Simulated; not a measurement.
# Sn4Pd4, PBE: a self-consistent calculation at fixed positions

Program: an electronic-structure code (development build), plane waves with its own PAW datasets. The cell matches entry 1538805 of the Crystallography Open Database, at 1.036 times its volume per atom.

## Input

Lengths are in Å, energies in eV and positions fractional. Keys for the starting density, mixing and convergence are left out.

```yaml
crystal:
  lattice:
    - [6.38450531, 0.0, 0.0]
    - [0.0, 3.90557694, 0.0]
    - [0.0, 0.0, 6.19226188]
  atoms:
    - { symbol: Sn, position: [0.59, 0.25, 0.182] }
    - { symbol: Sn, position: [0.91, 0.25, 0.682] }
    - { symbol: Sn, position: [0.09, 0.75, 0.318] }
    - { symbol: Sn, position: [0.41, 0.75, 0.818] }
    - { symbol: Pd, position: [0.182, 0.25, 0.007] }
    - { symbol: Pd, position: [0.318, 0.25, 0.507] }
    - { symbol: Pd, position: [0.682, 0.75, 0.493] }
    - { symbol: Pd, position: [0.818, 0.75, 0.993] }
kpoints:
  mp_grid: { grid: [3, 5, 3], shift: [0.5, 0.0, 0.5] }
magnetization:
  spin_polarized: false
scf:
  occupations: { method: fermi_dirac, width: 0.031 }
  lower_state_search: "off"
hamiltonian:
  pseudopotentials: { kind: paw }
  xc: pbe
basis:
  ecutwfc: 420
```

## Result

- Free energy: -51992.3517 eV per cell, -6499.0440 eV per atom (its zero depends on the PAW datasets)
- Energy extrapolated to zero smearing: -51992.3477 eV per cell
- Valence electrons: 128
- k-points at the start of the run: 12
- Spin: not polarised

Electrons near each atom are the smooth valence density's integral over a sphere (radii in Å: Sn 1.40, Pd 1.40). The spheres may overlap, only waves up to 11 Å⁻¹ are summed, and the values aren't ionic charges.

| Atom | Electrons |
|---|---|
| Sn 1 | 12.33 |
| Sn 2 | 12.33 |
| Sn 3 | 12.33 |
| Sn 4 | 12.33 |
| Pd 5 | 17.38 |
| Pd 6 | 17.38 |
| Pd 7 | 17.38 |
| Pd 8 | 17.38 |

Long-wave Fourier components of the smooth valence density, as its integral over the cell times exp(-iG·r), in electrons:

| h k l | d, Å | Re | Im |
|---|---|---|---|
| 1 0 1 | 4.445 | 9.40 | 0.00 |
| 1 0 -1 | 4.445 | 9.40 | 0.00 |
| 1 1 0 | 3.332 | -26.9 | 0.00 |
| 1 -1 0 | 3.332 | 26.9 | 0.00 |
| 2 0 0 | 3.192 | -17.6 | 0.00 |
| 0 0 2 | 3.096 | 25.7 | 0.00 |
| 1 1 1 | 2.934 | 23.7 | 0.00 |
| 1 1 -1 | 2.934 | -23.7 | 0.00 |
| 1 -1 1 | 2.934 | -23.7 | 0.00 |
| 1 -1 -1 | 2.934 | 23.7 | 0.00 |
| 2 0 1 | 2.837 | -26.9 | 0.00 |
| 2 0 -1 | 2.837 | 26.9 | 0.00 |
| 1 0 2 | 2.786 | 8.87 | 0.00 |
| 1 0 -2 | 2.786 | -8.87 | 0.00 |

This state isn't known to be the ground state.
